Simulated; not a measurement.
# Se3Pd2O10, r2SCAN: a self-consistent calculation at fixed positions

Program: an electronic-structure code (development build), plane waves with its own PAW datasets. The cell is a crystal's, with a point defect. It was generated, and needn't be a real material.

## Input

Lengths are in Å, energies in eV and positions fractional. Keys for the starting density, mixing and convergence are left out.

```yaml
crystal:
  lattice:
    - [-0.047783, 5.634059, 0.053187]
    - [6.235963, -2.869537, -0.016772]
    - [2.242947, -0.084708, -6.922543]
  atoms:
    - { symbol: Se, position: [0.734162, 0.296576, 0.190453] }
    - { symbol: Se, position: [0.541905, 0.26492, 0.678123] }
    - { symbol: Se, position: [0.273694, 0.735009, 0.830432] }
    - { symbol: Pd, position: [0.957072, 0.993463, 0.493402] }
    - { symbol: Pd, position: [0.015641, 0.021466, 0.983511] }
    - { symbol: O, position: [0.660668, 0.756919, 0.50636] }
    - { symbol: O, position: [0.899742, 0.251371, 0.979187] }
    - { symbol: O, position: [0.340949, 0.245587, 0.516744] }
    - { symbol: O, position: [0.100193, 0.7506, 0.994464] }
    - { symbol: O, position: [0.455053, 0.003925, 0.248674] }
    - { symbol: O, position: [0.558234, 0.999339, 0.753489] }
    - { symbol: O, position: [0.66541, 0.747453, 0.118334] }
    - { symbol: O, position: [0.917801, 0.265627, 0.35247] }
    - { symbol: O, position: [0.357175, 0.25657, 0.878766] }
    - { symbol: O, position: [0.099701, 0.734016, 0.61037] }
kpoints:
  mp_grid: { grid: [4, 3, 3], shift: [0.5, 0.5, 0.0] }
magnetization:
  spin_polarized: false
scf:
  occupations: { method: fermi_dirac, width: 0.0107 }
  lower_state_search: "off"
hamiltonian:
  pseudopotentials: { kind: paw }
  xc: r2scan
total_charge: 1
basis:
  ecutwfc: 500
```

## Result

- Free energy: -36071.1331 eV per cell, -2404.7422 eV per atom (its zero depends on the PAW datasets)
- Energy extrapolated to zero smearing: -36071.1292 eV per cell
- Valence electrons: 143
- k-points at the start of the run: 18
- Spin: not polarised

Electrons near each atom are the smooth valence density's integral over a sphere (radii in Å: Se 1.40, Pd 1.40, O 0.95). The spheres may overlap, only waves up to 11 Å⁻¹ are summed, and the values aren't ionic charges.

| Atom | Electrons |
|---|---|
| Se 1 | 16.06 |
| Se 2 | 16.51 |
| Se 3 | 16.34 |
| Pd 4 | 17.57 |
| Pd 5 | 17.42 |
| O 6 | 5.43 |
| O 7 | 5.55 |
| O 8 | 5.82 |
| O 9 | 5.81 |
| O 10 | 5.37 |
| O 11 | 5.79 |
| O 12 | 5.24 |
| O 13 | 5.89 |
| O 14 | 5.69 |
| O 15 | 5.51 |

Long-wave Fourier components of the smooth valence density, as its integral over the cell times exp(-iG·r), in electrons:

| h k l | d, Å | Re | Im |
|---|---|---|---|
| 0 0 1 | 6.925 | 6.54 | 14.0 |
| 0 1 0 | 5.912 | 34.5 | -14.8 |
| 0 1 1 | 5.385 | -12.4 | 6.43 |
| 1 -1 0 | 5.106 | -3.42 | -10.9 |
| 1 0 0 | 5.065 | 8.86 | 6.28 |
| 1 -1 -1 | 4.439 | -23.2 | 3.20 |
| 1 0 1 | 4.331 | 34.2 | -18.2 |
| 0 1 -1 | 3.940 | 8.73 | 1.74 |
| 1 0 -1 | 3.882 | -17.7 | 4.46 |
| 1 -1 1 | 3.844 | -2.57 | 1.79 |
| 0 1 2 | 3.491 | 12.5 | 16.3 |
| 0 0 2 | 3.463 | 12.7 | -3.16 |
| 1 -2 -1 | 3.290 | 24.3 | -7.44 |
| 1 -2 0 | 3.245 | 33.1 | 5.90 |

This state isn't known to be the ground state.
